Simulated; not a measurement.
# Al2Ca, a composed functional: a self-consistent calculation at fixed positions

Program: an electronic-structure code (development build), plane waves with its own PAW datasets. The cell is a known structure type with other elements put in, at an estimated volume. It was generated, and needn't be a real material.

## Input

Lengths are in Å, energies in eV and positions fractional. Keys for the starting density, mixing and convergence are left out.

```yaml
crystal:
  lattice:
    - [4.322948, 0.0, 0.0]
    - [-2.161474, 3.743783, 0.0]
    - [0.0, 0.0, 4.100298]
  atoms:
    - { symbol: Al, position: [0.3333, 0.6667, 0.5] }
    - { symbol: Al, position: [0.6666, 0.3333, 0.5] }
    - { symbol: Ca, position: [0.0, 0.0, 0.0] }
kpoints:
  mp_grid: { grid: [3, 3, 3], shift: [0, 0, 0] }
magnetization:
  spin_polarized: false
scf:
  occupations: { method: fermi_dirac }
hamiltonian:
  pseudopotentials: { kind: paw }
  xc: { preset: r2scan0, exx: 0.25 }
basis:
  ecutwfc: 500
```

## Result

The hybrid ran on the mesh above. Its free energy and density were then corrected to a 5×5×5 mesh, by adding the change that an r2SCAN run showed between the two meshes.

- Free energy: -2902.4698 eV per cell, -967.4899 eV per atom (its zero depends on the PAW datasets)
- Valence electrons: 16
- k-points at the start of the run: 8
- Spin: not polarised

Electrons near each atom are the smooth valence density's integral over a sphere (radii in Å: Al 1.40, Ca 1.40). The spheres may overlap, only waves up to 11 Å⁻¹ are summed, and the values aren't ionic charges.

| Atom | Electrons |
|---|---|
| Al 1 | 2.24 |
| Al 2 | 2.24 |
| Ca 3 | 8.43 |

Long-wave Fourier components of the smooth valence density, as the integral over the cell of the density times exp(-iG·r), in electrons:

| h k l | d, Å | Re | Im |
|---|---|---|---|
| 0 0 1 | 4.100 | 4.32 | 0.00 |
| 0 1 0 | 3.744 | 5.50 | 0.00 |
| 1 0 0 | 3.744 | 5.49 | 0.00 |
| 1 -1 0 | 3.744 | 5.49 | 0.00 |
| 0 1 1 | 2.765 | 5.51 | 0.00 |
| 0 1 -1 | 2.765 | 5.51 | 0.00 |
| 1 0 1 | 2.765 | 5.53 | 0.00 |
| 1 0 -1 | 2.765 | 5.53 | 0.00 |
| 1 -1 1 | 2.765 | 5.53 | 0.00 |
| 1 -1 -1 | 2.765 | 5.53 | 0.00 |
| 1 1 0 | 2.162 | 3.68 | 0.00 |
| 1 -2 0 | 2.162 | 3.68 | 0.00 |
| 2 -1 0 | 2.162 | 3.65 | 0.00 |
| 0 0 2 | 2.050 | 3.76 | 0.00 |

This state isn't known to be the ground state.
